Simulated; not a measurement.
# TmS2Gd, PBE with spin-orbit coupling: a self-consistent calculation at fixed positions

Program: an electronic-structure code (development build), plane waves with its own PAW datasets. The cell is a known structure type with other elements put in, then strained and with its atoms displaced. It was generated, and needn't be a real material.

## Input

Lengths are in Å, energies in eV and positions fractional. Keys for the starting density, mixing and convergence are left out.

```yaml
crystal:
  lattice:
    - [3.947948, 0.020059, 0.014793]
    - [-1.943291, 1.112367, 6.677388]
    - [-1.991346, -3.433977, 0.002339]
  atoms:
    - { symbol: Tm, position: [0.996249, 0.007938, 0.983667], spin: 2, spin_axis: [-0.50165, -0.86507, 0.00059] }
    - { symbol: S, position: [0.506909, 0.777276, 0.262619] }
    - { symbol: S, position: [0.494148, 0.226993, 0.746817] }
    - { symbol: Gd, position: [0.990087, 0.498718, 0.496917], spin: -7, spin_axis: [-0.50165, -0.86507, 0.00059] }
kpoints:
  mp_grid: { grid: [6, 3, 5], shift: [0.0, 0.5, 0.5] }
magnetization:
  noncollinear: true
  spin_orbit: true
scf:
  occupations: { method: fermi_dirac }
hamiltonian:
  pseudopotentials: { kind: paw_fr }
  xc: pbe
basis:
  ecutwfc: 420
```

## Result

- Free energy: -24081.5801 eV per cell, -6020.3950 eV per atom (its zero depends on the PAW datasets)
- Energy extrapolated to zero smearing: -24081.4391 eV per cell
- Valence electrons: 53
- k-points at the start of the run: 90
- Spin: spinor wavefunctions
- Total spin moment of the cell: about (0.1, 5.6, -2.3) μB

Electrons near each atom are the smooth valence density's integral over a sphere (radii in Å: Tm 1.40, S 1.32, Gd 1.40). The spheres may overlap, only waves up to 11 Å⁻¹ are summed, and the values aren't ionic charges. The spin moments are the program's own, under a smooth weight round each atom that overlaps its neighbours', so an atom can show some of a neighbour's spin and they needn't add up to the total.

| Atom | Electrons | Spin moment (x, y, z), μB |
|---|---|---|
| Tm 1 | 20.93 | 0.01, -0.84, 0.31 |
| S 2 | 5.43 | 0.00, -0.01, 0.00 |
| S 3 | 5.47 | 0.00, 0.00, 0.00 |
| Gd 4 | 15.69 | 0.06, 6.02, -2.41 |

Long-wave Fourier components of the smooth valence density, as its integral over the cell times exp(-iG·r), in electrons:

| h k l | d, Å | Re | Im |
|---|---|---|---|
| 0 1 0 | 6.688 | 6.78 | -1.19 |
| 1 0 -1 | 3.388 | 5.38 | -1.83 |
| 0 0 1 | 3.378 | 4.95 | 1.51 |
| 1 -1 0 | 3.352 | 4.57 | 0.61 |
| 0 2 0 | 3.344 | 22.0 | -1.32 |
| 1 -1 -1 | 3.246 | 21.6 | -0.33 |
| 0 1 -1 | 3.235 | 21.4 | -2.74 |
| 1 0 0 | 3.234 | 21.5 | 1.10 |
| 1 1 -1 | 2.839 | 29.8 | -1.40 |
| 0 1 1 | 2.835 | 29.9 | 0.88 |
| 1 -2 0 | 2.805 | 29.4 | 2.42 |
| 1 1 0 | 2.608 | 4.53 | -1.01 |
| 1 -2 -1 | 2.605 | 4.00 | -0.02 |
| 0 2 -1 | 2.597 | 3.95 | -2.88 |

This state isn't known to be the ground state. An open f shell has many self-consistent states, and a run often ends in a higher one.
